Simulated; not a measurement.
# V4F12, PBE: a self-consistent calculation at fixed positions

Program: an electronic-structure code (development build), plane waves with its own PAW datasets. The cell is a known structure type with other elements put in, then strained and with its atoms displaced. It was generated, and needn't be a real material.

## Input

Lengths are in Å, energies in eV and positions fractional. Keys for the starting density, mixing and convergence are left out.

```yaml
crystal:
  lattice:
    - [5.291914, 0.052336, -0.031351]
    - [0.062785, 6.296983, 0.037918]
    - [-0.026117, 0.02633, 4.424477]
  atoms:
    - { symbol: V, position: [0.336767, 0.239776, 0.046251] }
    - { symbol: V, position: [0.155254, 0.723422, 0.545127] }
    - { symbol: V, position: [0.833485, 0.254904, 0.502465] }
    - { symbol: V, position: [0.616071, 0.762875, 0.983552] }
    - { symbol: F, position: [0.18378, 0.070681, 0.340532] }
    - { symbol: F, position: [0.382816, 0.944605, 0.809258] }
    - { symbol: F, position: [0.713727, 0.435077, 0.111898] }
    - { symbol: F, position: [0.865988, 0.567962, 0.63088] }
    - { symbol: F, position: [0.833578, 0.931114, 0.710619] }
    - { symbol: F, position: [0.671769, 0.03689, 0.163571] }
    - { symbol: F, position: [0.331005, 0.557685, 0.90917] }
    - { symbol: F, position: [0.151354, 0.459434, 0.423093] }
    - { symbol: F, position: [0.532789, 0.209842, 0.562943] }
    - { symbol: F, position: [0.939383, 0.768498, 0.078902] }
    - { symbol: F, position: [0.026518, 0.24675, 0.890725] }
    - { symbol: F, position: [0.467252, 0.765934, 0.397576] }
kpoints:
  mp_grid: { grid: [4, 3, 4], shift: [0.5, 0.0, 0.0] }
magnetization:
  spin_polarized: false
scf:
  occupations: { method: fermi_dirac }
  lower_state_search: "off"
hamiltonian:
  pseudopotentials: { kind: paw }
  xc: pbe
basis:
  ecutwfc: 420
```

## Result

- Free energy: -21349.5813 eV per cell, -1334.3488 eV per atom (its zero depends on the PAW datasets)
- Energy extrapolated to zero smearing: -21349.2087 eV per cell
- Valence electrons: 136
- k-points at the start of the run: 24
- Spin: not polarised

Electrons near each atom are the smooth valence density's integral over a sphere (radii in Å: V 1.40, F 0.96). The spheres may overlap, only waves up to 11 Å⁻¹ are summed, and the values aren't ionic charges.

| Atom | Electrons |
|---|---|
| V 1 | 12.71 |
| V 2 | 13.22 |
| V 3 | 13.14 |
| V 4 | 13.45 |
| F 5 | 6.75 |
| F 6 | 6.80 |
| F 7 | 6.72 |
| F 8 | 6.80 |
| F 9 | 6.76 |
| F 10 | 6.77 |
| F 11 | 6.76 |
| F 12 | 6.83 |
| F 13 | 6.85 |
| F 14 | 6.79 |
| F 15 | 6.80 |
| F 16 | 6.80 |

Long-wave Fourier components of the smooth valence density, as its integral over the cell times exp(-iG·r), in electrons:

| h k l | d, Å | Re | Im |
|---|---|---|---|
| 0 1 0 | 6.296 | 2.62 | 1.47 |
| 1 0 0 | 5.291 | -0.91 | 1.06 |
| 0 0 1 | 4.424 | 0.40 | 2.97 |
| 1 1 0 | 4.091 | -8.58 | 0.23 |
| 1 -1 0 | 4.011 | -8.29 | 5.41 |
| 0 1 1 | 3.640 | -3.73 | 1.95 |
| 0 1 -1 | 3.599 | 9.09 | 2.69 |
| 1 0 -1 | 3.414 | -14.5 | -1.11 |
| 1 0 1 | 3.374 | -15.8 | 7.24 |
| 0 2 0 | 3.148 | -21.6 | -2.67 |
| 1 1 -1 | 3.006 | -14.7 | -3.66 |
| 1 1 1 | 3.002 | -18.0 | -1.87 |
| 1 -1 -1 | 2.997 | 30.8 | 7.75 |
| 1 -1 1 | 2.947 | 25.2 | -0.59 |

This state isn't known to be the ground state.
